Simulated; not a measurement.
# Ca2Pt2O5, PBE: a self-consistent calculation at fixed positions

Program: an electronic-structure code (development build), plane waves with its own PAW datasets. The cell is a crystal's, with a point defect. It was generated, and needn't be a real material.

## Input

Lengths are in Å, energies in eV and positions fractional. Keys for the starting density, mixing and convergence are left out.

```yaml
crystal:
  lattice:
    - [3.169643, 0.022982, 0.016969]
    - [1.548357, -5.018854, 0.097161]
    - [-0.0399, 0.131419, -7.57289]
  atoms:
    - { symbol: Ca, position: [0.257284, 0.490042, 0.752965] }
    - { symbol: Ca, position: [0.753407, 0.4944, 0.243646] }
    - { symbol: Pt, position: [0.024408, 0.988776, 0.003539] }
    - { symbol: Pt, position: [0.989271, 0.01016, 0.488366] }
    - { symbol: O, position: [0.920799, 0.146349, 0.751021] }
    - { symbol: O, position: [0.082195, 0.855376, 0.256891] }
    - { symbol: O, position: [0.607635, 0.764588, 0.962413] }
    - { symbol: O, position: [0.380013, 0.250262, 0.453324] }
    - { symbol: O, position: [0.366945, 0.247725, 0.041542] }
kpoints:
  mp_grid: { grid: [6, 4, 3], shift: [0.0, 0.0, 0.0] }
magnetization:
  spin_polarized: false
scf:
  occupations: { method: fermi_dirac }
  lower_state_search: "off"
hamiltonian:
  pseudopotentials: { kind: paw }
  xc: pbe
basis:
  ecutwfc: 420
```

## Result

- Free energy: -31516.4747 eV per cell, -3501.8305 eV per atom (its zero depends on the PAW datasets)
- Energy extrapolated to zero smearing: -31516.4650 eV per cell
- Valence electrons: 86
- k-points at the start of the run: 38
- Spin: not polarised

Electrons near each atom are the smooth valence density's integral over a sphere (radii in Å: Ca 1.40, Pt 1.40, O 0.95). The spheres may overlap, only waves up to 11 Å⁻¹ are summed, and the values aren't ionic charges.

| Atom | Electrons |
|---|---|
| Ca 1 | 8.51 |
| Ca 2 | 8.51 |
| Pt 3 | 17.48 |
| Pt 4 | 17.30 |
| O 5 | 5.66 |
| O 6 | 5.74 |
| O 7 | 5.74 |
| O 8 | 5.67 |
| O 9 | 5.67 |

Long-wave Fourier components of the smooth valence density, as its integral over the cell times exp(-iG·r), in electrons:

| h k l | d, Å | Re | Im |
|---|---|---|---|
| 0 0 1 | 7.569 | 5.92 | -3.35 |
| 0 1 0 | 5.028 | 21.1 | -6.16 |
| 0 1 -1 | 4.257 | -4.54 | 7.68 |
| 0 1 1 | 4.122 | 4.28 | 5.29 |
| 0 0 2 | 3.784 | 14.9 | 4.05 |
| 0 1 -2 | 3.076 | 29.8 | -4.58 |
| 1 0 0 | 3.036 | 19.3 | -4.65 |
| 1 1 0 | 3.010 | 20.0 | 2.12 |
| 0 1 2 | 2.974 | 25.2 | -1.13 |
| 1 0 1 | 2.817 | 1.00 | -0.02 |
| 1 0 -1 | 2.817 | -7.51 | 0.80 |
| 1 1 -1 | 2.817 | 1.60 | -4.19 |
| 1 1 1 | 2.777 | -8.20 | -4.49 |
| 0 0 3 | 2.523 | 2.77 | -5.74 |

This state isn't known to be the ground state.
